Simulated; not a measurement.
# Co2CrGa, a composed functional: a self-consistent calculation at fixed positions

Program: an electronic-structure code (development build), plane waves with its own PAW datasets. The cell is strained, with displaced atoms. It was generated, and needn't be a real material.

## Input

Lengths are in Å, energies in eV and positions fractional. Keys for the starting density, mixing and convergence are left out.

```yaml
crystal:
  lattice:
    - [-0.133331, 2.887389, 2.906379]
    - [2.830863, -0.070867, 2.843915]
    - [2.84321, 2.837273, -0.083215]
  atoms:
    - { symbol: Co, position: [0.242315, 0.259036, 0.231483], spin: 3.0 }
    - { symbol: Co, position: [0.793263, 0.709664, 0.707234], spin: -3.0 }
    - { symbol: Cr, position: [0.99139, 0.989157, 0.98348], spin: 3.0 }
    - { symbol: Ga, position: [0.481085, 0.522387, 0.518531] }
kpoints:
  mp_grid: { grid: [3, 3, 3], shift: [0, 0, 0] }
magnetization:
  spin_polarized: true
scf:
  occupations: { method: fermi_dirac }
hamiltonian:
  pseudopotentials: { kind: paw }
  xc:
    exchange: hjs_pbesol
    correlation: pbesol
    exx: { coeff: 0.187, omega: 0.27 }
basis:
  ecutwfc: 420
```

## Result

- Free energy: -17302.9996 eV per cell, -4325.7499 eV per atom (its zero depends on the PAW datasets)
- Energy extrapolated to zero smearing: -17302.9855 eV per cell
- Valence electrons: 61
- k-points at the start of the run: 14
- Spin: collinear
- Total spin moment of the cell: about 3.2 μB

Electrons near each atom are the smooth valence density's integral over a sphere (radii in Å: Co 1.39, Cr 1.40, Ga 1.40). The spheres may overlap, only waves up to 11 Å⁻¹ are summed, and the values aren't ionic charges. The spin moments are the program's own, from other spheres that don't overlap.

| Atom | Electrons | Spin moment, μB |
|---|---|---|
| Co 1 | 16.89 | 1.51 |
| Co 2 | 16.97 | -1.01 |
| Cr 3 | 13.60 | 2.67 |
| Ga 4 | 12.53 | -0.05 |

Long-wave Fourier components of the smooth valence density, as the integral over the cell of the density times exp(-iG·r), in electrons:

| h k l | d, Å | Re | Im |
|---|---|---|---|
| 1 0 0 | 3.449 | 4.80 | -1.08 |
| 0 0 1 | 3.371 | -1.57 | 1.79 |
| 0 1 0 | 3.353 | -3.63 | 1.65 |
| 1 1 1 | 3.245 | 2.08 | 3.88 |
| 1 1 0 | 2.914 | -6.82 | 1.27 |
| 0 1 1 | 2.899 | -5.41 | -7.67 |
| 1 0 1 | 2.896 | -6.62 | -0.53 |
| 1 0 -1 | 2.109 | 32.5 | -4.50 |
| 1 -1 0 | 2.093 | 32.3 | -2.17 |
| 0 1 -1 | 2.063 | 33.4 | -2.26 |
| 2 1 1 | 2.045 | 32.9 | 3.04 |
| 1 1 2 | 2.007 | 30.5 | 7.24 |
| 1 2 1 | 2.005 | 30.9 | 5.11 |
| 1 -1 -1 | 1.793 | -6.18 | -0.40 |

This state isn't known to be the ground state.
